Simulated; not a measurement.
# LaVO3, PBE +U with spin-orbit coupling: a self-consistent calculation at fixed positions

Program: an electronic-structure code (development build), plane waves with its own PAW datasets. The cell is a known structure type with other elements put in, at an estimated volume. It was generated, and needn't be a real material.

## Input

Lengths are in Å, energies in eV and positions fractional. Keys for the starting density, mixing and convergence are left out.

```yaml
crystal:
  lattice:
    - [3.680055, 0.0, 0.0]
    - [0.0, 3.680055, 0.0]
    - [0.0, 0.0, 3.680055]
  atoms:
    - { symbol: La, position: [0.0, 0.0, 0.0] }
    - { symbol: V, position: [0.5, 0.5, 0.5], spin: 2, spin_axis: [0.62923, -0.26232, -0.73161] }
    - { symbol: O, position: [0.5, 0.5, 0.0] }
    - { symbol: O, position: [0.0, 0.5, 0.5] }
    - { symbol: O, position: [0.5, 0.0, 0.5] }
kpoints:
  mp_grid: { grid: [5, 5, 5], shift: [0.0, 0.0, 0.0] }
magnetization:
  noncollinear: true
  spin_orbit: true
scf:
  occupations: { method: cold, width: 0.0301 }
hamiltonian:
  pseudopotentials: { kind: paw_fr }
  xc: pbe
  hubbard:
    projectors: all-electron-ortho-atomic
    sites: [{ species: V, l: d, u_eff: 6.6 }]
basis:
  ecutwfc: 420
```

## Result

- Free energy: -10870.8042 eV per cell, -2174.1608 eV per atom (its zero depends on the PAW datasets)
- Energy extrapolated to zero smearing: -10870.8042 eV per cell
- Valence electrons: 42
- k-points at the start of the run: 63
- Spin: spinor wavefunctions
- Total spin moment of the cell: about (1.3, -0.5, -1.4) μB

Electrons near each atom are the smooth valence density's integral over a sphere (radii in Å: La 1.40, V 1.40, O 0.95). The spheres may overlap, only waves up to 11 Å⁻¹ are summed, and the values aren't ionic charges. The spin moments are the program's own, under a smooth weight round each atom that overlaps its neighbours', so an atom can show some of a neighbour's spin and they needn't add up to the total.

| Atom | Electrons | Spin moment (x, y, z), μB |
|---|---|---|
| La 1 | 8.33 | 0.02, -0.01, -0.03 |
| V 2 | 14.65 | 1.03, -0.42, -1.18 |
| O 3 | 5.92 | 0.19, -0.08, -0.22 |
| O 4 | 5.92 | 0.19, -0.08, -0.21 |
| O 5 | 5.92 | 0.19, -0.08, -0.22 |

Eigenvalues of the Hubbard occupation matrices (spin and orbital together):

- V 2 3d: 0.08 0.08 0.10 0.12 0.24 0.24 0.26 0.26 0.97 0.97

Long-wave Fourier components of the smooth valence density, as the integral over the cell of the density times exp(-iG·r), in electrons:

| h k l | d, Å | Re | Im |
|---|---|---|---|
| 0 0 1 | 3.680 | -8.99 | 0.00 |
| 0 1 0 | 3.680 | -8.99 | 0.00 |
| 1 0 0 | 3.680 | -8.99 | 0.00 |
| 0 1 1 | 2.602 | 6.49 | 0.00 |
| 0 1 -1 | 2.602 | 6.36 | 0.00 |
| 1 0 1 | 2.602 | 6.49 | 0.00 |
| 1 0 -1 | 2.602 | 6.36 | 0.00 |
| 1 1 0 | 2.602 | 6.49 | 0.00 |
| 1 -1 0 | 2.602 | 6.36 | 0.00 |
| 1 1 1 | 2.125 | 5.59 | 0.00 |
| 1 1 -1 | 2.125 | 5.70 | 0.00 |
| 1 -1 1 | 2.125 | 5.70 | 0.00 |
| 1 -1 -1 | 2.125 | 5.70 | 0.00 |
| 0 0 2 | 1.840 | 14.3 | 0.00 |

This state isn't known to be the ground state.
